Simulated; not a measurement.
# AgHCl, r2SCAN: a self-consistent calculation at fixed positions

Program: an electronic-structure code (development build), plane waves with its own PAW datasets. The system is an isolated atom, molecule or cluster in a periodic box.

## Input

Lengths are in Å, energies in eV and positions fractional. Keys for the starting density, mixing and convergence are left out.

```yaml
crystal:
  lattice:
    - [12.808184, 0.0, 0.0]
    - [0.0, 12.808184, 0.0]
    - [0.0, 0.0, 12.808184]
  atoms:
    - { symbol: Ag, position: [0.5, 0.5, 0.5] }
    - { symbol: H, position: [0.608147409, 0.5, 0.575025159] }
    - { symbol: Cl, position: [0.350805582, 0.5, 0.603500721] }
kpoints:
  mp_grid: { grid: [1, 1, 1], shift: [0.0, 0.0, 0.0] }
magnetization:
  spin_polarized: true
scf:
  occupations: { method: fermi_dirac }
hamiltonian:
  pseudopotentials: { kind: paw }
  xc: r2scan
basis:
  ecutwfc: 500
```

## Result

- Free energy: -8701.3376 eV per cell, -2900.4459 eV per atom (its zero depends on the PAW datasets)
- Energy extrapolated to zero smearing: -8701.3365 eV per cell
- Valence electrons: 27
- k-points at the start of the run: 1
- Spin: collinear
- Total spin moment of the cell: about 1.0 μB

Electrons near each atom are the smooth valence density's integral over a sphere (radii in Å: Ag 1.40, H 0.66, Cl 1.28). The spheres may overlap, only waves up to 11 Å⁻¹ are summed, and the values aren't ionic charges. The spin moments are the program's own, from other spheres that don't overlap.

| Atom | Electrons | Spin moment, μB |
|---|---|---|
| Ag 1 | 17.98 | 0.16 |
| H 2 | 0.58 | 0.23 |
| Cl 3 | 6.15 | 0.20 |

Long-wave Fourier components of the smooth valence density, as its integral over the cell times exp(-iG·r), in electrons:

| h k l | d, Å | Re | Im |
|---|---|---|---|
| 0 0 1 | 12.808 | -24.7 | 4.78 |
| 0 1 0 | 12.808 | -26.2 | 0.00 |
| 1 0 0 | 12.808 | -23.1 | -5.00 |
| 0 1 1 | 9.057 | 24.0 | -4.58 |
| 0 1 -1 | 9.057 | 24.0 | 4.58 |
| 1 0 1 | 9.057 | 24.6 | 0.90 |
| 1 0 -1 | 9.057 | 18.6 | 6.61 |
| 1 1 0 | 9.057 | 22.5 | 4.78 |
| 1 -1 0 | 9.057 | 22.5 | 4.78 |
| 1 1 1 | 7.395 | -23.9 | -0.85 |
| 1 1 -1 | 7.395 | -18.2 | -6.32 |
| 1 -1 1 | 7.395 | -23.9 | -0.85 |
| 1 -1 -1 | 7.395 | -18.2 | -6.32 |
| 0 0 2 | 6.404 | 19.2 | -6.83 |

This state isn't known to be the ground state.
